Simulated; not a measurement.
# SmH2, r2SCAN: a self-consistent calculation at fixed positions

Program: an electronic-structure code (development build), plane waves with its own PAW datasets. The cell is a known structure type with other elements put in, then strained and with its atoms displaced. It was generated, and needn't be a real material.

## Input

Lengths are in Å, energies in eV and positions fractional. Keys for the starting density, mixing and convergence are left out.

```yaml
crystal:
  lattice:
    - [0.001117, 2.781982, 2.782263]
    - [2.782449, 0.001022, 2.782358]
    - [2.782752, 2.78238, 0.000719]
  atoms:
    - { symbol: Sm, position: [0.006967, 0.015022, 0.993088] }
    - { symbol: H, position: [0.277178, 0.226316, 0.255404] }
    - { symbol: H, position: [0.752726, 0.721298, 0.790434] }
kpoints:
  mp_grid: { grid: [6, 6, 6], shift: [0.0, 0.0, 0.0] }
magnetization:
  spin_polarized: false
scf:
  occupations: { method: fermi_dirac }
  lower_state_search: standard
hamiltonian:
  pseudopotentials: { kind: paw }
  xc: r2scan
basis:
  ecutwfc: 500
```

## Result

- Free energy: -8287.1204 eV per cell, -2762.3735 eV per atom (its zero depends on the PAW datasets)
- Energy extrapolated to zero smearing: -8287.0348 eV per cell
- Valence electrons: 18
- k-points at the start of the run: 112
- Spin: not polarised

Electrons near each atom are the smooth valence density's integral over a sphere (radii in Å: Sm 1.40, H 0.66). The spheres may overlap, only waves up to 11 Å⁻¹ are summed, and the values aren't ionic charges.

| Atom | Electrons |
|---|---|
| Sm 1 | 13.64 |
| H 2 | 0.68 |
| H 3 | 0.68 |

Long-wave Fourier components of the smooth valence density, as the integral over the cell of the density times exp(-iG·r), in electrons:

| h k l | d, Å | Re | Im |
|---|---|---|---|
| 1 1 1 | 3.213 | 9.18 | -0.87 |
| 0 0 1 | 3.212 | 9.43 | 0.37 |
| 0 1 0 | 3.212 | 9.18 | -0.86 |
| 1 0 0 | 3.212 | 9.11 | -0.40 |
| 0 1 1 | 2.782 | 6.56 | -0.45 |
| 1 1 0 | 2.782 | 6.50 | -1.23 |
| 1 0 1 | 2.782 | 6.61 | 0.36 |
| 1 1 2 | 1.968 | 5.95 | -0.46 |
| 1 2 1 | 1.968 | 5.89 | -0.86 |
| 2 1 1 | 1.967 | 5.92 | -0.85 |
| 1 0 -1 | 1.967 | 5.94 | -0.39 |
| 0 1 -1 | 1.967 | 5.88 | -0.40 |
| 1 -1 0 | 1.967 | 5.94 | 0.01 |
| 1 2 2 | 1.678 | 3.61 | -0.52 |

This state isn't known to be the ground state. Spin polarisation was switched off, and a magnetic state may lie much lower.
